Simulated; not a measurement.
# Cl2OH4, PBE: a self-consistent calculation at fixed positions

Program: an electronic-structure code (development build), plane waves with its own PAW datasets. The cell is a known structure type with other elements put in, then strained and with its atoms displaced. It was generated, and needn't be a real material.

## Input

Lengths are in Å, energies in eV and positions fractional. Keys for the starting density, mixing and convergence are left out.

```yaml
crystal:
  lattice:
    - [0.026467, 3.753148, -0.027985]
    - [3.899219, 0.026467, 0.080753]
    - [1.834905, 1.934144, -6.141528]
  atoms:
    - { symbol: Cl, position: [0.35686, 0.363937, 0.284957] }
    - { symbol: Cl, position: [0.645154, 0.682983, 0.699165] }
    - { symbol: O, position: [0.973117, 0.966287, 0.016441] }
    - { symbol: H, position: [0.207381, 0.142646, 0.69497] }
    - { symbol: H, position: [0.857901, 0.823438, 0.307327] }
    - { symbol: H, position: [0.471796, 0.002265, 0.985958] }
    - { symbol: H, position: [0.012962, 0.501804, 0.980441] }
kpoints:
  mp_grid: { grid: [5, 5, 3], shift: [0.0, 0.5, 0.0] }
magnetization:
  spin_polarized: false
scf:
  occupations: { method: fermi_dirac, width: 0.0255 }
  lower_state_search: "off"
hamiltonian:
  pseudopotentials: { kind: paw }
  xc: pbe
basis:
  ecutwfc: 420
```

## Result

- Free energy: -2780.7765 eV per cell, -397.2538 eV per atom (its zero depends on the PAW datasets)
- Energy extrapolated to zero smearing: -2780.7765 eV per cell
- Valence electrons: 24
- k-points at the start of the run: 38
- Spin: not polarised

Electrons near each atom are the smooth valence density's integral over a sphere (radii in Å: Cl 1.28, O 0.95, H 0.66). The spheres may overlap, only waves up to 11 Å⁻¹ are summed, and the values aren't ionic charges.

| Atom | Electrons |
|---|---|
| Cl 1 | 6.02 |
| Cl 2 | 6.01 |
| O 3 | 5.27 |
| H 4 | 0.31 |
| H 5 | 0.32 |
| H 6 | 0.32 |
| H 7 | 0.31 |

Long-wave Fourier components of the smooth valence density, as its integral over the cell times exp(-iG·r), in electrons:

| h k l | d, Å | Re | Im |
|---|---|---|---|
| 0 0 1 | 6.163 | 3.39 | -0.62 |
| 0 1 0 | 3.760 | 0.62 | 1.81 |
| 0 1 1 | 3.672 | -0.37 | 1.19 |
| 1 0 1 | 3.605 | 0.44 | -0.18 |
| 1 0 0 | 3.575 | -0.07 | 0.56 |
| 0 0 2 | 3.082 | -1.64 | -1.31 |
| 0 1 -1 | 2.888 | 9.38 | 0.01 |
| 1 0 2 | 2.792 | 9.20 | 0.47 |
| 0 1 2 | 2.770 | 8.83 | -0.35 |
| 1 0 -1 | 2.750 | 8.74 | 0.84 |
| 1 1 1 | 2.722 | 9.72 | 0.31 |
| 1 -1 0 | 2.684 | 9.61 | 0.32 |
| 1 1 0 | 2.507 | 0.86 | 1.66 |
| 1 -1 1 | 2.497 | 1.15 | -0.96 |

This state isn't known to be the ground state.
